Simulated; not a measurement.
# LaRh, PBE0: a self-consistent calculation at fixed positions

Program: an electronic-structure code (development build), plane waves with its own PAW datasets. The cell is a known structure type with other elements put in, at an estimated volume. It was generated, and needn't be a real material.

## Input

Lengths are in Å, energies in eV and positions fractional. Keys for the starting density, mixing and convergence are left out.

```yaml
crystal:
  lattice:
    - [3.57443591, 0.0, 0.0]
    - [0.0, 3.57443591, 0.0]
    - [0.0, 0.0, 3.57443591]
  atoms:
    - { symbol: La, position: [0.5, 0.5, 0.5], spin: 0.0 }
    - { symbol: Rh, position: [0.0, 0.0, 0.0], spin: 1.0 }
kpoints:
  mp_grid: { grid: [3, 3, 3], shift: [0, 0, 0] }
magnetization:
  spin_polarized: true
scf:
  occupations: { method: cold, width: 0.1665 }
hamiltonian:
  pseudopotentials: { kind: paw }
  xc: pbe0
basis:
  ecutwfc: 420
```

## Result

The hybrid ran on the mesh above. Its free energy and density were then corrected to a 5×5×5 mesh, by adding the change that a PBE run showed between the two meshes.

- Free energy: -12659.1859 eV per cell, -6329.5929 eV per atom (its zero depends on the PAW datasets)
- Valence electrons: 28
- k-points at the start of the run: 4
- Spin: collinear, with every site's spin moment under 0.01 μB

Electrons near each atom are the smooth valence density's integral over a sphere (radii in Å: La 1.40, Rh 1.40). The spheres may overlap, only waves up to 11 Å⁻¹ are summed, and the values aren't ionic charges.

| Atom | Electrons |
|---|---|
| La 1 | 8.24 |
| Rh 2 | 16.27 |

Long-wave Fourier components of the smooth valence density, as the integral over the cell of the density times exp(-iG·r), in electrons:

| h k l | d, Å | Re | Im |
|---|---|---|---|
| 0 0 1 | 3.574 | 7.13 | 0.00 |
| 0 1 0 | 3.574 | 7.13 | 0.00 |
| 1 0 0 | 3.574 | 7.13 | 0.00 |
| 0 1 1 | 2.527 | 11.9 | 0.00 |
| 0 1 -1 | 2.527 | 11.9 | 0.00 |
| 1 0 1 | 2.527 | 11.9 | 0.00 |
| 1 0 -1 | 2.527 | 11.9 | 0.00 |
| 1 1 0 | 2.527 | 11.9 | 0.00 |
| 1 -1 0 | 2.527 | 11.9 | 0.00 |
| 1 1 1 | 2.064 | 5.28 | 0.00 |
| 1 1 -1 | 2.064 | 5.28 | 0.00 |
| 1 -1 1 | 2.064 | 5.28 | 0.00 |
| 1 -1 -1 | 2.064 | 5.28 | 0.00 |
| 0 0 2 | 1.787 | 6.27 | 0.00 |

This state isn't known to be the ground state.
